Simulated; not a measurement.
# Zr8Te7Ge8, a composed functional: a self-consistent calculation at fixed positions

Program: an electronic-structure code (development build), plane waves with its own PAW datasets. The cell is a crystal's, with a point defect. It was generated, and needn't be a real material.

## Input

Lengths are in Å, energies in eV and positions fractional. Keys for the starting density, mixing and convergence are left out.

```yaml
crystal:
  lattice:
    - [7.592348, 0.135453, -0.05737]
    - [0.135453, 8.047028, 0.078799]
    - [-0.064411, 0.088469, 8.902988]
  atoms:
    - { symbol: Zr, position: [0.004745, 0.252523, 0.250709] }
    - { symbol: Zr, position: [0.001673, 0.744177, 0.241221] }
    - { symbol: Zr, position: [0.497541, 0.251527, 0.240688] }
    - { symbol: Zr, position: [0.500955, 0.745593, 0.245608] }
    - { symbol: Zr, position: [0.260161, 0.999277, 0.75729] }
    - { symbol: Zr, position: [0.246903, 0.49436, 0.74399] }
    - { symbol: Zr, position: [0.744855, 0.997326, 0.752729] }
    - { symbol: Zr, position: [0.750682, 0.4924, 0.748888] }
    - { symbol: Te, position: [0.996126, 0.251097, 0.622953] }
    - { symbol: Te, position: [0.499017, 0.249666, 0.621348] }
    - { symbol: Te, position: [0.497556, 0.745012, 0.619147] }
    - { symbol: Te, position: [0.248822, 0.003502, 0.378219] }
    - { symbol: Te, position: [0.245932, 0.49726, 0.379339] }
    - { symbol: Te, position: [0.744229, 0.003761, 0.371541] }
    - { symbol: Te, position: [0.749214, 0.497725, 0.373564] }
    - { symbol: Ge, position: [0.003787, 0.996477, 0.004107] }
    - { symbol: Ge, position: [0.999173, 0.495317, 0.997309] }
    - { symbol: Ge, position: [0.503454, 0.008, 0.9964] }
    - { symbol: Ge, position: [0.512049, 0.50937, 0.998497] }
    - { symbol: Ge, position: [0.251011, 0.250672, 0.004424] }
    - { symbol: Ge, position: [0.248294, 0.743439, 0.994407] }
    - { symbol: Ge, position: [0.749003, 0.250474, 0.998545] }
    - { symbol: Ge, position: [0.757361, 0.753224, 0.998091] }
kpoints:
  mp_grid: { grid: [3, 3, 2], shift: [0.5, 0.5, 0.5] }
magnetization:
  spin_polarized: false
scf:
  occupations: { method: fermi_dirac }
  lower_state_search: "off"
hamiltonian:
  pseudopotentials: { kind: paw }
  xc: { exchange: { pbe: 0.86, slater: 0.14 }, correlation: pbe }
basis:
  ecutwfc: 420
```

## Result

- Free energy: -116200.4379 eV per cell, -5052.1930 eV per atom (its zero depends on the PAW datasets)
- Energy extrapolated to zero smearing: -116200.2791 eV per cell
- Valence electrons: 320
- k-points at the start of the run: 9
- Spin: not polarised

Electrons near each atom are the smooth valence density's integral over a sphere (radii in Å: Zr 1.40, Te 1.40, Ge 1.40). The spheres may overlap, only waves up to 11 Å⁻¹ are summed, and the values aren't ionic charges.

| Atom | Electrons |
|---|---|
| Zr 1 | 9.96 |
| Zr 2 | 9.93 |
| Zr 3 | 9.96 |
| Zr 4 | 9.92 |
| Zr 5 | 9.91 |
| Zr 6 | 9.88 |
| Zr 7 | 9.89 |
| Zr 8 | 9.93 |
| Te 9 | 14.21 |
| Te 10 | 14.22 |
| Te 11 | 14.20 |
| Te 12 | 14.19 |
| Te 13 | 14.21 |
| Te 14 | 14.19 |
| Te 15 | 14.22 |
| Ge 16 | 12.91 |
| Ge 17 | 12.94 |
| Ge 18 | 12.96 |
| Ge 19 | 12.94 |
| Ge 20 | 12.96 |
| Ge 21 | 12.93 |
| Ge 22 | 12.94 |
| Ge 23 | 12.94 |

Long-wave Fourier components of the smooth valence density, as its integral over the cell times exp(-iG·r), in electrons:

| h k l | d, Å | Re | Im |
|---|---|---|---|
| 0 0 1 | 8.901 | 33.5 | -10.4 |
| 0 1 0 | 8.042 | -1.83 | -16.5 |
| 1 0 0 | 7.588 | -14.8 | 0.55 |
| 0 1 1 | 6.028 | 10.0 | 10.7 |
| 0 1 -1 | 5.908 | -7.51 | 10.8 |
| 1 0 -1 | 5.819 | 10.3 | 12.0 |
| 1 0 1 | 5.731 | 10.3 | -8.52 |
| 1 1 0 | 5.618 | -1.68 | -13.0 |
| 1 -1 0 | 5.426 | -1.68 | 12.3 |
| 1 1 1 | 4.757 | 8.52 | 10.3 |
| 1 1 -1 | 4.745 | -8.78 | 9.47 |
| 1 -1 -1 | 4.684 | 9.02 | -8.90 |
| 1 -1 1 | 4.583 | -7.99 | -13.3 |
| 0 0 2 | 4.450 | 28.0 | 11.5 |

This state isn't known to be the ground state.
